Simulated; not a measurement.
# Ti6Se12Ni2, PBE: a self-consistent calculation at fixed positions

Program: an electronic-structure code (development build), plane waves with its own PAW datasets. The cell is a known structure type with other elements put in, then strained and with its atoms displaced. It was generated, and needn't be a real material.

## Input

Lengths are in Å, energies in eV and positions fractional. Keys for the starting density, mixing and convergence are left out.

```yaml
crystal:
  lattice:
    - [9.10328, 5.273858, 0.001639]
    - [-3.04252, 1.773793, 5.850858]
    - [3.026586, -5.260279, -0.0266]
  atoms:
    - { symbol: Ti, position: [0.163579, 0.985229, 0.472566], spin: 1.0 }
    - { symbol: Ti, position: [0.668376, 0.016312, 0.992531], spin: 1.0 }
    - { symbol: Ti, position: [0.337228, 0.985431, 0.007803], spin: 1.0 }
    - { symbol: Ti, position: [0.838176, 0.001397, 0.485404], spin: 1.0 }
    - { symbol: Se, position: [0.265073, 0.724689, 0.533215] }
    - { symbol: Se, position: [0.788041, 0.719663, 0.002207] }
    - { symbol: Se, position: [0.136171, 0.760662, 0.050466] }
    - { symbol: Se, position: [0.624644, 0.747474, 0.566103] }
    - { symbol: Se, position: [0.454845, 0.780961, 0.063918] }
    - { symbol: Se, position: [0.955781, 0.740344, 0.545224] }
    - { symbol: Se, position: [0.229459, 0.273831, 0.989454] }
    - { symbol: Se, position: [0.711393, 0.265345, 0.483446] }
    - { symbol: Se, position: [0.393524, 0.283818, 0.487298] }
    - { symbol: Se, position: [0.874416, 0.275713, 0.980046] }
    - { symbol: Se, position: [0.052811, 0.248047, 0.426418] }
    - { symbol: Se, position: [0.552037, 0.260959, 0.944371] }
    - { symbol: Ti, position: [0.002902, 0.972001, 0.994174], spin: 1.0 }
    - { symbol: Ti, position: [0.509299, 0.991754, 0.488912], spin: 1.0 }
    - { symbol: Ni, position: [0.259382, 0.539613, 0.781922], spin: 2.0 }
    - { symbol: Ni, position: [0.764709, 0.520985, 0.286318], spin: 2.0 }
kpoints:
  mp_grid: { grid: [2, 3, 4], shift: [0.5, 0.0, 0.0] }
magnetization:
  spin_polarized: true
scf:
  occupations: { method: fermi_dirac, width: 0.0338 }
hamiltonian:
  pseudopotentials: { kind: paw }
  xc: pbe
basis:
  ecutwfc: 420
```

## Result

- Free energy: -92323.1898 eV per cell, -4616.1595 eV per atom (its zero depends on the PAW datasets)
- Energy extrapolated to zero smearing: -92323.1721 eV per cell
- Valence electrons: 300
- k-points at the start of the run: 12
- Spin: collinear, with every site's spin moment under 0.01 μB

Electrons near each atom are the smooth valence density's integral over a sphere (radii in Å: Ti 1.40, Se 1.40, Ni 1.38). The spheres may overlap, only waves up to 11 Å⁻¹ are summed, and the values aren't ionic charges.

| Atom | Electrons |
|---|---|
| Ti 1 | 11.15 |
| Ti 2 | 11.21 |
| Ti 3 | 11.36 |
| Ti 4 | 10.95 |
| Se 5 | 15.17 |
| Se 6 | 15.13 |
| Se 7 | 15.48 |
| Se 8 | 15.24 |
| Se 9 | 15.48 |
| Se 10 | 15.30 |
| Se 11 | 15.03 |
| Se 12 | 15.19 |
| Se 13 | 15.05 |
| Se 14 | 15.13 |
| Se 15 | 15.21 |
| Se 16 | 15.16 |
| Ti 17 | 11.16 |
| Ti 18 | 11.19 |
| Ni 19 | 17.82 |
| Ni 20 | 17.82 |

Long-wave Fourier components of the smooth valence density, as its integral over the cell times exp(-iG·r), in electrons:

| h k l | d, Å | Re | Im |
|---|---|---|---|
| 1 0 0 | 10.077 | -0.62 | 0.31 |
| 0 1 0 | 5.838 | 16.7 | 9.23 |
| 1 -1 0 | 5.830 | -8.23 | -7.15 |
| 0 1 -1 | 5.404 | 8.84 | 5.13 |
| 0 0 1 | 5.365 | 0.64 | -1.81 |
| 1 -1 1 | 5.039 | -30.3 | 2.58 |
| 2 0 0 | 5.038 | -35.7 | 0.41 |
| 1 0 -1 | 5.030 | -22.3 | 1.44 |
| 1 1 -1 | 4.527 | 36.2 | -6.54 |
| 1 1 0 | 4.519 | 4.69 | 4.04 |
| 2 -1 0 | 4.509 | 36.2 | -2.69 |
| 1 0 1 | 4.488 | 17.5 | -15.2 |
| 2 0 -1 | 3.953 | -5.86 | 9.63 |
| 2 -1 1 | 3.946 | 0.12 | -4.49 |

This state isn't known to be the ground state.
